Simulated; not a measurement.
# La2S2O2Ag2, a composed functional: a self-consistent calculation at fixed positions

Program: an electronic-structure code (development build), plane waves with its own PAW datasets. The cell is a slab in vacuum. It was generated, and needn't be a real material.

## Input

Lengths are in Å, energies in eV and positions fractional. Keys for the starting density, mixing and convergence are left out.

```yaml
crystal:
  lattice:
    - [10.106698, 0.0, 0.0]
    - [-0.034156, 4.157958, 0.0]
    - [0.0, 0.0, 20.19928152]
  atoms:
    - { symbol: La, position: [0.039079, 0.241493, 0.50680994] }
    - { symbol: La, position: [0.75002, 0.770628, 0.54716739] }
    - { symbol: S, position: [0.676481, 0.30921, 0.42080705] }
    - { symbol: S, position: [0.267928, 0.787348, 0.44139295] }
    - { symbol: O, position: [0.941429, 0.823885, 0.47916826] }
    - { symbol: O, position: [0.843255, 0.265802, 0.57919295] }
    - { symbol: Ag, position: [0.352142, 0.790302, 0.57527649] }
    - { symbol: Ag, position: [0.442835, 0.261168, 0.47743363] }
kpoints:
  mp_grid: { grid: [2, 4, 1], shift: [0.5, 0.0, 0.0] }
magnetization:
  spin_polarized: false
scf:
  occupations: { method: fermi_dirac, width: 0.0246 }
  lower_state_search: "off"
hamiltonian:
  pseudopotentials: { kind: paw }
  xc: { exchange: rpbe, correlation: pbe }
efield:
  axis: 3
  dipole_correction: true
basis:
  ecutwfc: 420
```

## Result

- Free energy: -30671.3871 eV per cell, -3833.9234 eV per atom (its zero depends on the PAW datasets)
- Energy extrapolated to zero smearing: -30671.3858 eV per cell
- Valence electrons: 84
- k-points at the start of the run: 4
- Spin: not polarised

Electrons near each atom are the smooth valence density's integral over a sphere (radii in Å: La 1.40, S 1.32, O 0.95, Ag 1.40). The spheres may overlap, only waves up to 11 Å⁻¹ are summed, and the values aren't ionic charges.

| Atom | Electrons |
|---|---|
| La 1 | 8.32 |
| La 2 | 8.20 |
| S 3 | 5.00 |
| S 4 | 5.06 |
| O 5 | 5.68 |
| O 6 | 5.62 |
| Ag 7 | 17.85 |
| Ag 8 | 17.87 |

Long-wave Fourier components of the smooth valence density, as the integral over the cell of the density times exp(-iG·r), in electrons:

| h k l | d, Å | Re | Im |
|---|---|---|---|
| 0 0 1 | 20.199 | -78.1 | 6.43 |
| 1 0 0 | 10.106 | -12.9 | -7.00 |
| 0 0 2 | 10.100 | 62.2 | -10.7 |
| 1 0 1 | 9.038 | 13.0 | 6.82 |
| 1 0 -1 | 9.038 | 10.2 | 6.44 |
| 1 0 2 | 7.144 | -10.0 | -6.13 |
| 1 0 -2 | 7.144 | -6.22 | -4.99 |
| 0 0 3 | 6.733 | -40.9 | 11.4 |
| 1 0 3 | 5.603 | 4.64 | 5.21 |
| 1 0 -3 | 5.603 | 2.43 | 2.62 |
| 2 0 0 | 5.053 | 1.42 | 29.4 |
| 0 0 4 | 5.050 | 19.9 | -8.29 |
| 2 0 1 | 4.902 | -11.9 | -31.3 |
| 2 0 -1 | 4.902 | 5.86 | -22.8 |

This state isn't known to be the ground state.
